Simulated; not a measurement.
# H6Er2O6, PBE: a self-consistent calculation at fixed positions

Program: an electronic-structure code (development build), plane waves with its own PAW datasets. The cell is strained, with displaced atoms. It was generated, and needn't be a real material.

## Input

Lengths are in Å, energies in eV and positions fractional. Keys for the starting density, mixing and convergence are left out.

```yaml
crystal:
  lattice:
    - [6.103132, -0.186541, 0.037388]
    - [-3.213115, 5.534865, 0.073288]
    - [0.021123, 0.060004, 3.59986]
  atoms:
    - { symbol: H, position: [0.235012, 0.140178, 0.239388] }
    - { symbol: H, position: [0.088477, 0.226861, 0.746125] }
    - { symbol: H, position: [0.860821, 0.088558, 0.2546] }
    - { symbol: H, position: [0.772075, 0.862432, 0.755737] }
    - { symbol: H, position: [0.905571, 0.766484, 0.25577] }
    - { symbol: H, position: [0.141246, 0.911439, 0.757671] }
    - { symbol: Er, position: [0.33596, 0.662318, 0.244739] }
    - { symbol: Er, position: [0.664419, 0.337154, 0.753252] }
    - { symbol: O, position: [0.393146, 0.308663, 0.251414] }
    - { symbol: O, position: [0.088346, 0.391129, 0.750325] }
    - { symbol: O, position: [0.685316, 0.084858, 0.254016] }
    - { symbol: O, position: [0.610761, 0.69334, 0.759721] }
    - { symbol: O, position: [0.912397, 0.607024, 0.243314] }
    - { symbol: O, position: [0.312563, 0.917533, 0.753062] }
kpoints:
  mp_grid: { grid: [4, 4, 5], shift: [0.0, 0.0, 0.0] }
magnetization:
  spin_polarized: false
scf:
  occupations: { method: fermi_dirac }
  lower_state_search: "off"
hamiltonian:
  pseudopotentials: { kind: paw }
  xc: pbe
basis:
  ecutwfc: 420
```

## Result

- Free energy: -27679.9056 eV per cell, -1977.1361 eV per atom (its zero depends on the PAW datasets)
- Energy extrapolated to zero smearing: -27679.2734 eV per cell
- Valence electrons: 86
- k-points at the start of the run: 42
- Spin: not polarised

Electrons near each atom are the smooth valence density's integral over a sphere (radii in Å: H 0.66, Er 1.40, O 0.95). The spheres may overlap, only waves up to 11 Å⁻¹ are summed, and the values aren't ionic charges.

| Atom | Electrons |
|---|---|
| H 1 | 0.99 |
| H 2 | 0.88 |
| H 3 | 0.87 |
| H 4 | 0.97 |
| H 5 | 0.89 |
| H 6 | 0.93 |
| Er 7 | 19.89 |
| Er 8 | 19.90 |
| O 9 | 5.82 |
| O 10 | 5.77 |
| O 11 | 5.74 |
| O 12 | 5.81 |
| O 13 | 5.78 |
| O 14 | 5.77 |

Long-wave Fourier components of the smooth valence density, as its integral over the cell times exp(-iG·r), in electrons:

| h k l | d, Å | Re | Im |
|---|---|---|---|
| 1 -1 0 | 5.458 | -18.1 | -0.13 |
| 0 1 0 | 5.432 | -20.2 | -0.14 |
| 1 0 0 | 5.183 | -20.2 | 0.09 |
| 0 0 1 | 3.598 | 1.34 | 0.00 |
| 1 -2 0 | 3.199 | 18.8 | -0.27 |
| 0 1 1 | 3.048 | 16.6 | 0.88 |
| 2 -1 0 | 3.047 | 19.5 | 0.02 |
| 1 1 0 | 3.034 | 18.0 | 0.03 |
| 1 -1 -1 | 3.011 | -17.9 | -0.10 |
| 1 -1 1 | 2.997 | 17.5 | 0.07 |
| 1 0 1 | 2.995 | -17.6 | 0.09 |
| 0 1 -1 | 2.954 | -17.5 | 0.47 |
| 1 0 -1 | 2.918 | 16.5 | -0.26 |
| 2 -2 0 | 2.729 | -16.4 | 0.22 |

This state isn't known to be the ground state.
